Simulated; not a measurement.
# Nb2S2C, PBEsol with spin-orbit coupling: a self-consistent calculation at fixed positions

Program: an electronic-structure code (development build), plane waves with its own PAW datasets. The cell matches entry 1532143 of the Crystallography Open Database, at 0.994 times its volume per atom.

## Input

Lengths are in Å, energies in eV and positions fractional. Keys for the starting density, mixing and convergence are left out.

```yaml
crystal:
  lattice:
    - [1.633466, 2.829239, 0.0]
    - [-1.633466, 2.829239, 0.0]
    - [0.0, -1.886159, 8.470004]
  atoms:
    - { symbol: Nb, position: [0.374, 0.374, 0.122], spin: 1, spin_axis: [0.0, -0.21736, 0.97609] }
    - { symbol: Nb, position: [0.626, 0.626, 0.878], spin: 1, spin_axis: [0.0, -0.21736, 0.97609] }
    - { symbol: S, position: [0.23, 0.23, 0.69] }
    - { symbol: S, position: [0.77, 0.77, 0.31] }
    - { symbol: C, position: [0.0, 0.0, 0.0] }
kpoints:
  mp_grid: { grid: [6, 6, 2], shift: [0.5, 0.5, 0.5] }
magnetization:
  noncollinear: true
  spin_orbit: true
scf:
  occupations: { method: cold, width: 0.1917 }
hamiltonian:
  pseudopotentials: { kind: paw_fr }
  xc: pbesol
basis:
  ecutwfc: 420
```

## Result

- Free energy: -11013.5887 eV per cell, -2202.7177 eV per atom (its zero depends on the PAW datasets)
- Energy extrapolated to zero smearing: -11013.5875 eV per cell
- Valence electrons: 42
- k-points at the start of the run: 21
- Spin: spinor wavefunctions, with every site's spin moment under 0.01 μB

Electrons near each atom are the smooth valence density's integral over a sphere (radii in Å: Nb 1.40, S 1.32, C 1.06). The spheres may overlap, only waves up to 11 Å⁻¹ are summed, and the values aren't ionic charges.

| Atom | Electrons |
|---|---|
| Nb 1 | 11.92 |
| Nb 2 | 11.92 |
| S 3 | 5.41 |
| S 4 | 5.41 |
| C 5 | 4.20 |

Long-wave Fourier components of the smooth valence density, as its integral over the cell times exp(-iG·r), in electrons:

| h k l | d, Å | Re | Im |
|---|---|---|---|
| 0 0 1 | 8.470 | 16.7 | 0.00 |
| 0 0 2 | 4.235 | -1.92 | 0.00 |
| 0 0 3 | 2.823 | -1.98 | 0.00 |
| 0 1 0 | 2.812 | -6.03 | 0.00 |
| 1 0 0 | 2.812 | -6.03 | 0.00 |
| 1 1 -1 | 2.812 | -6.03 | 0.00 |
| 0 1 -1 | 2.762 | -2.32 | 0.00 |
| 1 0 -1 | 2.762 | -2.32 | 0.00 |
| 1 1 0 | 2.762 | -2.31 | 0.00 |
| 0 1 1 | 2.584 | -5.84 | 0.00 |
| 1 0 1 | 2.584 | -5.84 | 0.00 |
| 1 1 -2 | 2.584 | -5.84 | 0.00 |
| 0 1 -2 | 2.472 | 11.1 | 0.00 |
| 1 0 -2 | 2.472 | 11.1 | 0.00 |

This state isn't known to be the ground state.
